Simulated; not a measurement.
# F11Ba2Pb2, PBE: a self-consistent calculation at fixed positions

Program: an electronic-structure code (development build), plane waves with its own PAW datasets. The cell is a crystal's, with a point defect. It was generated, and needn't be a real material.

## Input

Lengths are in Å, energies in eV and positions fractional. Keys for the starting density, mixing and convergence are left out.

```yaml
crystal:
  lattice:
    - [10.064749, -0.010287, -0.029909]
    - [-0.603576, 4.921966, 0.008527]
    - [-0.612492, -0.656966, 5.012284]
  atoms:
    - { symbol: F, position: [0.133003, 0.264923, 0.834318] }
    - { symbol: F, position: [0.423222, 0.24937, 0.270249] }
    - { symbol: F, position: [0.883881, 0.232649, 0.279735] }
    - { symbol: F, position: [0.133844, 0.849251, 0.297244] }
    - { symbol: F, position: [0.645321, 0.839742, 0.331572] }
    - { symbol: F, position: [0.349966, 0.738619, 0.147808] }
    - { symbol: F, position: [0.866208, 0.741328, 0.129513] }
    - { symbol: F, position: [0.382285, 0.146266, 0.730552] }
    - { symbol: F, position: [0.898068, 0.119465, 0.726714] }
    - { symbol: F, position: [0.058763, 0.742336, 0.687855] }
    - { symbol: F, position: [0.562824, 0.712473, 0.730484] }
    - { symbol: Ba, position: [0.243171, 0.504062, 0.499253] }
    - { symbol: Ba, position: [0.768641, 0.491956, 0.469059] }
    - { symbol: Pb, position: [0.008845, 0.962019, 0.988389] }
    - { symbol: Pb, position: [0.504811, 0.03431, 0.014788] }
kpoints:
  mp_grid: { grid: [2, 4, 4], shift: [0.0, 0.5, 0.0] }
magnetization:
  spin_polarized: false
scf:
  occupations: { method: fermi_dirac }
  lower_state_search: "off"
hamiltonian:
  pseudopotentials: { kind: paw }
  xc: pbe
basis:
  ecutwfc: 420
```

## Result

- Free energy: -44607.9675 eV per cell, -2973.8645 eV per atom (its zero depends on the PAW datasets)
- Energy extrapolated to zero smearing: -44607.9038 eV per cell
- Valence electrons: 125
- k-points at the start of the run: 16
- Spin: not polarised

Electrons near each atom are the smooth valence density's integral over a sphere (radii in Å: F 0.96, Ba 1.40, Pb 1.40). The spheres may overlap, only waves up to 11 Å⁻¹ are summed, and the values aren't ionic charges.

| Atom | Electrons |
|---|---|
| F 1 | 6.70 |
| F 2 | 6.76 |
| F 3 | 6.75 |
| F 4 | 6.71 |
| F 5 | 6.67 |
| F 6 | 6.69 |
| F 7 | 6.75 |
| F 8 | 6.74 |
| F 9 | 6.75 |
| F 10 | 6.78 |
| F 11 | 6.63 |
| Ba 12 | 7.39 |
| Ba 13 | 7.56 |
| Pb 14 | 12.57 |
| Pb 15 | 12.31 |

Long-wave Fourier components of the smooth valence density, as its integral over the cell times exp(-iG·r), in electrons:

| h k l | d, Å | Re | Im |
|---|---|---|---|
| 1 0 0 | 9.892 | 6.27 | -4.55 |
| 0 0 1 | 5.011 | 7.79 | -5.25 |
| 2 0 0 | 4.946 | 18.9 | 8.08 |
| 0 1 0 | 4.880 | 21.2 | 7.62 |
| 1 0 -1 | 4.744 | -5.42 | -8.95 |
| 1 -1 0 | 4.639 | 5.17 | -1.64 |
| 1 0 1 | 4.240 | 6.39 | 2.04 |
| 1 1 0 | 4.154 | -2.28 | 2.48 |
| 2 0 -1 | 3.793 | 12.4 | -5.13 |
| 0 1 -1 | 3.746 | 13.7 | 0.81 |
| 2 -1 0 | 3.743 | 5.83 | 1.30 |
| 1 -1 1 | 3.506 | -2.44 | 6.22 |
| 1 1 -1 | 3.500 | -6.24 | 5.86 |
| 1 -1 -1 | 3.311 | 7.89 | -10.5 |

This state isn't known to be the ground state.
